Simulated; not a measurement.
# ThNi5, a composed functional: a self-consistent calculation at fixed positions

Program: an electronic-structure code (development build), plane waves with its own PAW datasets. The cell is a known structure type with other elements put in, then strained and with its atoms displaced. It was generated, and needn't be a real material.

## Input

Lengths are in Å, energies in eV and positions fractional. Keys for the starting density, mixing and convergence are left out.

```yaml
crystal:
  lattice:
    - [2.383121, 4.116179, -0.053362]
    - [-2.649129, 4.269759, -0.022815]
    - [-0.024506, -0.035284, 3.965024]
  atoms:
    - { symbol: Th, position: [0.997178, 0.999276, 0.002434] }
    - { symbol: Ni, position: [0.326991, 0.333996, 0.004021] }
    - { symbol: Ni, position: [0.65703, 0.658735, 0.000122] }
    - { symbol: Ni, position: [0.503207, 0.508231, 0.498253] }
    - { symbol: Ni, position: [0.501564, 0.007324, 0.508794] }
    - { symbol: Ni, position: [0.997178, 0.502894, 0.496469] }
kpoints:
  mp_grid: { grid: [4, 4, 5], shift: [0.5, 0.5, 0.5] }
magnetization:
  spin_polarized: false
scf:
  occupations: { method: fermi_dirac }
  lower_state_search: "off"
hamiltonian:
  pseudopotentials: { kind: paw }
  xc: { exchange: r2scan, correlation: pbesol }
basis:
  ecutwfc: 500
```

## Result

- Free energy: -42510.9612 eV per cell, -7085.1602 eV per atom (its zero depends on the PAW datasets)
- Energy extrapolated to zero smearing: -42510.8528 eV per cell
- Valence electrons: 102
- k-points at the start of the run: 40
- Spin: not polarised

Electrons near each atom are the smooth valence density's integral over a sphere (radii in Å: Th 1.40, Ni 1.38). The spheres may overlap, only waves up to 11 Å⁻¹ are summed, and the values aren't ionic charges.

| Atom | Electrons |
|---|---|
| Th 1 | 8.66 |
| Ni 2 | 18.02 |
| Ni 3 | 18.03 |
| Ni 4 | 17.98 |
| Ni 5 | 17.93 |
| Ni 6 | 17.95 |

Long-wave Fourier components of the smooth valence density, as the integral over the cell of the density times exp(-iG·r), in electrons:

| h k l | d, Å | Re | Im |
|---|---|---|---|
| 0 1 0 | 4.432 | -25.3 | 0.03 |
| 1 0 0 | 4.194 | -24.8 | 0.06 |
| 1 1 0 | 4.186 | -23.5 | -1.15 |
| 0 0 1 | 3.964 | -9.11 | -0.15 |
| 0 1 1 | 2.957 | 2.85 | 0.69 |
| 0 1 -1 | 2.952 | 3.32 | -1.95 |
| 1 0 -1 | 2.911 | 3.62 | -0.48 |
| 1 1 -1 | 2.905 | 4.24 | -0.17 |
| 1 0 1 | 2.852 | 2.88 | -2.04 |
| 1 1 1 | 2.852 | 4.54 | -1.09 |
| 1 -1 0 | 2.512 | 14.8 | 0.21 |
| 1 2 0 | 2.507 | 14.7 | 4.99 |
| 2 1 0 | 2.378 | 13.7 | 3.13 |
| 0 2 0 | 2.216 | 25.2 | -3.09 |

This state isn't known to be the ground state. Spin polarisation was switched off, and a magnetic state may lie much lower.
